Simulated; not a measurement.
# InAg2Tm, PBE: a self-consistent calculation at fixed positions

Program: an electronic-structure code (development build), plane waves with its own PAW datasets. The cell matches entry 1509654 of the Crystallography Open Database, at 1.028 times its volume per atom.

## Input

Lengths are in Å, energies in eV and positions fractional. Keys for the starting density, mixing and convergence are left out.

```yaml
crystal:
  lattice:
    - [0.0, 3.465794, 3.465794]
    - [3.465794, 0.0, 3.465794]
    - [3.465794, 3.465794, 0.0]
  atoms:
    - { symbol: In, position: [0.0, 0.0, 0.0] }
    - { symbol: Ag, position: [0.25, 0.25, 0.25] }
    - { symbol: Ag, position: [0.75, 0.75, 0.75] }
    - { symbol: Tm, position: [0.5, 0.5, 0.5] }
kpoints:
  mp_grid: { grid: [5, 5, 5], shift: [0.0, 0.0, 0.0] }
magnetization:
  spin_polarized: false
scf:
  occupations: { method: fermi_dirac }
  lower_state_search: "off"
hamiltonian:
  pseudopotentials: { kind: paw }
  xc: pbe
basis:
  ecutwfc: 420
```

## Result

- Free energy: -33691.6004 eV per cell, -8422.9001 eV per atom (its zero depends on the PAW datasets)
- Energy extrapolated to zero smearing: -33691.3833 eV per cell
- Valence electrons: 74
- k-points at the start of the run: 10
- Spin: not polarised

Electrons near each atom are the smooth valence density's integral over a sphere (radii in Å: In 1.40, Ag 1.40, Tm 1.40). The spheres may overlap, only waves up to 11 Å⁻¹ are summed, and the values aren't ionic charges.

| Atom | Electrons |
|---|---|
| In 1 | 11.44 |
| Ag 2 | 18.11 |
| Ag 3 | 18.11 |
| Tm 4 | 20.93 |

Long-wave Fourier components of the smooth valence density, as the integral over the cell of the density times exp(-iG·r), in electrons:

| h k l | d, Å | Re | Im |
|---|---|---|---|
| 0 0 1 | 4.002 | -8.77 | 0.00 |
| 0 1 0 | 4.002 | -8.77 | 0.00 |
| 1 0 0 | 4.002 | -8.77 | 0.00 |
| 1 1 1 | 4.002 | -8.77 | 0.00 |
| 0 1 1 | 3.466 | -2.25 | 0.00 |
| 1 0 1 | 3.466 | -2.25 | 0.00 |
| 1 1 0 | 3.466 | -2.25 | 0.00 |
| 1 2 1 | 2.451 | 41.1 | 0.00 |
| 2 1 1 | 2.451 | 41.1 | 0.00 |
| 0 1 -1 | 2.451 | 41.1 | 0.00 |
| 1 0 -1 | 2.451 | 41.1 | 0.00 |
| 1 1 2 | 2.451 | 41.1 | 0.00 |
| 1 -1 0 | 2.451 | 41.1 | 0.00 |
| 0 1 2 | 2.090 | -7.15 | 0.00 |

This state isn't known to be the ground state. Spin polarisation was switched off, and a magnetic state may lie much lower.
